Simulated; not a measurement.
# HgSnCu2S4, r2SCAN +U: a self-consistent calculation at fixed positions

Program: an electronic-structure code (development build), plane waves with its own PAW datasets. The cell matches entry 2312276 of the Crystallography Open Database, at 0.984 times its volume per atom.

## Input

Lengths are in Å, energies in eV and positions fractional. Keys for the starting density, mixing and convergence are left out.

```yaml
crystal:
  lattice:
    - [-2.77528933, 2.77528933, 5.40156316]
    - [2.77528933, -2.77528933, 5.40156316]
    - [2.77528933, 2.77528933, -5.40156316]
  atoms:
    - { symbol: Hg, position: [0.0, 0.0, 0.0] }
    - { symbol: Sn, position: [0.5, 0.5, 0.0] }
    - { symbol: Cu, position: [0.25, 0.75, 0.5] }
    - { symbol: Cu, position: [0.75, 0.25, 0.5] }
    - { symbol: S, position: [0.60342, 0.60342, 0.4804] }
    - { symbol: S, position: [0.39658, 0.87698, 0.0] }
    - { symbol: S, position: [0.12302, 0.12302, 0.5196] }
    - { symbol: S, position: [0.87698, 0.39658, 0.0] }
kpoints:
  mp_grid: { grid: [4, 4, 5], shift: [0.5, 0.5, 0.5] }
magnetization:
  spin_polarized: true
scf:
  occupations: { method: methfessel_paxton, width: 0.2939 }
hamiltonian:
  pseudopotentials: { kind: paw }
  xc: r2scan
  hubbard:
    projectors: atomic
    sites: [{ species: Cu, l: d, u: 5.63, j: 0.68 }]
basis:
  ecutwfc: 500
```

## Result

- Free energy: -36754.6197 eV per cell, -4594.3275 eV per atom (its zero depends on the PAW datasets)
- Energy extrapolated to zero smearing: -36754.6198 eV per cell
- Valence electrons: 96
- k-points at the start of the run: 26
- Spin: collinear, with every site's spin moment under 0.01 μB

Electrons near each atom are the smooth valence density's integral over a sphere (radii in Å: Hg 1.40, Sn 1.40, Cu 1.40, S 1.32). The spheres may overlap, only waves up to 11 Å⁻¹ are summed, and the values aren't ionic charges.

| Atom | Electrons |
|---|---|
| Hg 1 | 18.62 |
| Sn 2 | 12.37 |
| Cu 3 | 18.78 |
| Cu 4 | 18.78 |
| S 5 | 5.46 |
| S 6 | 5.46 |
| S 7 | 5.46 |
| S 8 | 5.46 |

Long-wave Fourier components of the smooth valence density, as its integral over the cell times exp(-iG·r), in electrons:

| h k l | d, Å | Re | Im |
|---|---|---|---|
| 1 1 -1 | 5.402 | -9.09 | 0.00 |
| 0 1 0 | 4.937 | 4.84 | 0.00 |
| 0 1 -1 | 4.937 | 4.84 | 0.00 |
| 1 0 0 | 4.937 | 4.84 | 0.00 |
| 1 0 -1 | 4.937 | 4.84 | 0.00 |
| 0 0 1 | 3.925 | -7.62 | 0.00 |
| 1 -1 0 | 3.925 | -7.62 | 0.00 |
| 0 2 -1 | 3.175 | 51.5 | 11.4 |
| 1 1 0 | 3.175 | 51.5 | -11.4 |
| 2 0 -1 | 3.175 | 51.5 | 11.4 |
| 1 1 -2 | 3.175 | 51.5 | -11.4 |
| 1 2 -2 | 3.021 | 5.06 | 0.00 |
| 1 2 -1 | 3.021 | 5.06 | 0.00 |
| 2 1 -2 | 3.021 | 5.06 | 0.00 |

This state isn't known to be the ground state.
